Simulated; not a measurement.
# Hg2O4ClEu, PBE: a self-consistent calculation at fixed positions

Program: an electronic-structure code (development build), plane waves with its own PAW datasets. The cell is a known structure type with other elements put in, then strained and with its atoms displaced. It was generated, and needn't be a real material.

## Input

Lengths are in Å, energies in eV and positions fractional. Keys for the starting density, mixing and convergence are left out.

```yaml
crystal:
  lattice:
    - [3.691006, -0.000388, -0.013405]
    - [-0.000388, 3.77747, 0.133146]
    - [-0.030855, 0.306482, 9.074708]
  atoms:
    - { symbol: Hg, position: [0.467304, 0.488387, 0.715595] }
    - { symbol: Hg, position: [0.437438, 0.443079, 0.266683] }
    - { symbol: O, position: [0.575505, 0.029208, 0.847981] }
    - { symbol: O, position: [0.918979, 0.480964, 0.837184] }
    - { symbol: O, position: [0.580293, 0.96944, 0.164608] }
    - { symbol: O, position: [0.988064, 0.514785, 0.150281] }
    - { symbol: Cl, position: [0.037018, 0.027051, 0.480848] }
    - { symbol: Eu, position: [0.980596, 0.080093, 0.990295] }
kpoints:
  mp_grid: { grid: [5, 5, 2], shift: [0.5, 0.0, 0.5] }
magnetization:
  spin_polarized: false
scf:
  occupations: { method: fermi_dirac }
  lower_state_search: "off"
hamiltonian:
  pseudopotentials: { kind: paw }
  xc: pbe
basis:
  ecutwfc: 420
```

## Result

- Free energy: -39731.4511 eV per cell, -4966.4314 eV per atom (its zero depends on the PAW datasets)
- Energy extrapolated to zero smearing: -39731.1260 eV per cell
- Valence electrons: 88
- k-points at the start of the run: 25
- Spin: not polarised

Electrons near each atom are the smooth valence density's integral over a sphere (radii in Å: Hg 1.40, O 0.95, Cl 1.28, Eu 1.40). The spheres may overlap, only waves up to 11 Å⁻¹ are summed, and the values aren't ionic charges.

| Atom | Electrons |
|---|---|
| Hg 1 | 18.67 |
| Hg 2 | 18.73 |
| O 3 | 5.69 |
| O 4 | 5.72 |
| O 5 | 5.59 |
| O 6 | 5.65 |
| Cl 7 | 6.10 |
| Eu 8 | 15.28 |

Long-wave Fourier components of the smooth valence density, as its integral over the cell times exp(-iG·r), in electrons:

| h k l | d, Å | Re | Im |
|---|---|---|---|
| 0 0 1 | 9.058 | 15.9 | -0.18 |
| 0 0 2 | 4.529 | -20.7 | -0.55 |
| 0 1 0 | 3.771 | -13.6 | -12.5 |
| 1 0 0 | 3.691 | -11.2 | -0.62 |
| 0 1 1 | 3.570 | 8.41 | -4.83 |
| 1 0 -1 | 3.426 | 15.4 | 7.88 |
| 1 0 1 | 3.410 | 7.00 | 6.72 |
| 0 1 -1 | 3.399 | 10.6 | -2.86 |
| 0 0 3 | 3.019 | 0.07 | 2.44 |
| 0 1 2 | 3.001 | 37.9 | 5.08 |
| 1 0 -2 | 2.871 | 35.3 | 0.94 |
| 1 0 2 | 2.851 | 31.9 | 7.77 |
| 0 1 -2 | 2.804 | 28.7 | -4.91 |
| 1 1 0 | 2.638 | 14.7 | 7.79 |

This state isn't known to be the ground state.
